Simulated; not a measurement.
# Na2As4In2K4, r2SCAN: a self-consistent calculation at fixed positions

Program: an electronic-structure code (development build), plane waves with its own PAW datasets. The cell is strained, with displaced atoms. It was generated, and needn't be a real material.

## Input

Lengths are in Å, energies in eV and positions fractional. Keys for the starting density, mixing and convergence are left out.

```yaml
crystal:
  lattice:
    - [-0.067505, -0.019553, 6.784657]
    - [6.807025, -0.013413, -0.067386]
    - [3.422123, 7.663418, -3.448057]
  atoms:
    - { symbol: Na, position: [0.250092, 0.99759, 0.000898] }
    - { symbol: Na, position: [0.741089, 0.997504, 0.006395] }
    - { symbol: As, position: [0.602376, 0.612408, 0.211418] }
    - { symbol: As, position: [0.394558, 0.387238, 0.785465] }
    - { symbol: As, position: [0.911099, 0.826768, 0.798309] }
    - { symbol: As, position: [0.100307, 0.185964, 0.192961] }
    - { symbol: In, position: [0.751076, 0.501397, 0.993534] }
    - { symbol: In, position: [0.25674, 0.503839, 0.002132] }
    - { symbol: K, position: [0.820863, 0.42693, 0.651701] }
    - { symbol: K, position: [0.180006, 0.600394, 0.33978] }
    - { symbol: K, position: [0.675574, 0.072712, 0.355023] }
    - { symbol: K, position: [0.339216, 0.932361, 0.639196] }
kpoints:
  mp_grid: { grid: [3, 3, 3], shift: [0.0, 0.5, 0.0] }
magnetization:
  spin_polarized: false
scf:
  occupations: { method: fermi_dirac }
  lower_state_search: "off"
hamiltonian:
  pseudopotentials: { kind: paw }
  xc: r2scan
basis:
  ecutwfc: 500
```

## Result

- Free energy: -39836.8898 eV per cell, -3319.7408 eV per atom (its zero depends on the PAW datasets)
- Energy extrapolated to zero smearing: -39836.8896 eV per cell
- Valence electrons: 140
- k-points at the start of the run: 14
- Spin: not polarised

Electrons near each atom are the smooth valence density's integral over a sphere (radii in Å: Na 1.40, As 1.40, In 1.40, K 1.40). The spheres may overlap, only waves up to 11 Å⁻¹ are summed, and the values aren't ionic charges.

| Atom | Electrons |
|---|---|
| Na 1 | 8.32 |
| Na 2 | 8.31 |
| As 3 | 14.04 |
| As 4 | 14.02 |
| As 5 | 14.05 |
| As 6 | 14.07 |
| In 7 | 11.41 |
| In 8 | 11.45 |
| K 9 | 7.83 |
| K 10 | 7.83 |
| K 11 | 7.83 |
| K 12 | 7.83 |

Long-wave Fourier components of the smooth valence density, as the integral over the cell of the density times exp(-iG·r), in electrons:

| h k l | d, Å | Re | Im |
|---|---|---|---|
| 0 0 1 | 7.660 | 37.2 | -0.15 |
| 0 1 0 | 6.229 | -14.4 | 1.00 |
| 1 0 -1 | 6.216 | 2.25 | -1.30 |
| 0 1 1 | 6.211 | -13.0 | -0.50 |
| 1 0 0 | 6.189 | -0.86 | -0.69 |
| 1 -1 -1 | 4.853 | -0.71 | 0.07 |
| 1 1 0 | 4.758 | 1.96 | 0.23 |
| 1 -1 -2 | 4.102 | -28.2 | 1.11 |
| 1 -1 0 | 4.097 | 24.0 | -0.28 |
| 0 1 -1 | 4.093 | -1.60 | -0.27 |
| 1 0 -2 | 4.091 | 2.30 | 0.17 |
| 0 1 2 | 4.077 | -0.84 | -0.37 |
| 1 0 1 | 4.069 | 2.50 | -0.40 |
| 1 1 -1 | 4.054 | 24.4 | -0.21 |

This state isn't known to be the ground state.
